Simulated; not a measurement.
# H4O8S2, PBE: a self-consistent calculation at fixed positions

Program: an electronic-structure code (development build), plane waves with its own PAW datasets. The cell is strained, with displaced atoms. It was generated, and needn't be a real material.

## Input

Lengths are in Å, energies in eV and positions fractional. Keys for the starting density, mixing and convergence are left out.

```yaml
crystal:
  lattice:
    - [3.966604, 2.344025, -0.012003]
    - [3.975241, -2.358755, -0.043764]
    - [-0.878235, -2.403319, -8.035778]
  atoms:
    - { symbol: H, position: [0.834307, 0.515427, 0.624842] }
    - { symbol: H, position: [0.363875, 0.793431, 0.863988] }
    - { symbol: H, position: [0.18603, 0.482524, 0.377349] }
    - { symbol: H, position: [0.649551, 0.216179, 0.136044] }
    - { symbol: O, position: [0.749655, 0.263198, 0.663567] }
    - { symbol: O, position: [0.575138, 0.932567, 0.81867] }
    - { symbol: O, position: [0.252386, 0.758826, 0.324697] }
    - { symbol: O, position: [0.429321, 0.083746, 0.177234] }
    - { symbol: O, position: [0.884794, 0.699427, 0.625806] }
    - { symbol: O, position: [0.147226, 0.75234, 0.868173] }
    - { symbol: O, position: [0.119642, 0.311715, 0.365889] }
    - { symbol: O, position: [0.834094, 0.243667, 0.116324] }
    - { symbol: S, position: [0.781089, 0.980847, 0.758055] }
    - { symbol: S, position: [0.213804, 0.034931, 0.260165] }
kpoints:
  mp_grid: { grid: [5, 5, 3], shift: [0.5, 0.0, 0.0] }
magnetization:
  spin_polarized: false
scf:
  occupations: { method: fermi_dirac }
  lower_state_search: "off"
hamiltonian:
  pseudopotentials: { kind: paw }
  xc: pbe
basis:
  ecutwfc: 420
```

## Result

- Free energy: -6397.5618 eV per cell, -456.9687 eV per atom (its zero depends on the PAW datasets)
- Energy extrapolated to zero smearing: -6397.5618 eV per cell
- Valence electrons: 64
- k-points at the start of the run: 38
- Spin: not polarised

Electrons near each atom are the smooth valence density's integral over a sphere (radii in Å: H 0.66, O 0.95, S 1.32). The spheres may overlap, only waves up to 11 Å⁻¹ are summed, and the values aren't ionic charges.

| Atom | Electrons |
|---|---|
| H 1 | 1.05 |
| H 2 | 0.75 |
| H 3 | 1.02 |
| H 4 | 1.08 |
| O 5 | 6.02 |
| O 6 | 6.25 |
| O 7 | 6.27 |
| O 8 | 6.00 |
| O 9 | 5.92 |
| O 10 | 6.01 |
| O 11 | 6.05 |
| O 12 | 5.98 |
| S 13 | 10.65 |
| S 14 | 10.61 |

Long-wave Fourier components of the smooth valence density, as its integral over the cell times exp(-iG·r), in electrons:

| h k l | d, Å | Re | Im |
|---|---|---|---|
| 0 0 1 | 8.025 | -0.53 | 0.05 |
| 0 0 2 | 4.013 | -19.0 | -0.09 |
| 1 0 -1 | 3.971 | 12.4 | -0.04 |
| 0 1 0 | 3.966 | 11.1 | -0.66 |
| 1 1 0 | 3.950 | -0.22 | 0.96 |
| 0 1 1 | 3.889 | -3.95 | -0.68 |
| 1 0 0 | 3.853 | 5.18 | 0.47 |
| 1 1 -1 | 3.697 | 15.6 | 0.54 |
| 1 1 1 | 3.408 | -7.13 | 0.89 |
| 1 0 -2 | 3.323 | -16.8 | 0.99 |
| 0 1 -1 | 3.295 | 17.5 | -0.44 |
| 0 1 2 | 3.167 | -22.0 | 0.18 |
| 1 0 1 | 3.126 | -20.7 | 0.93 |
| 1 1 -2 | 2.971 | 1.79 | 0.44 |

This state isn't known to be the ground state.
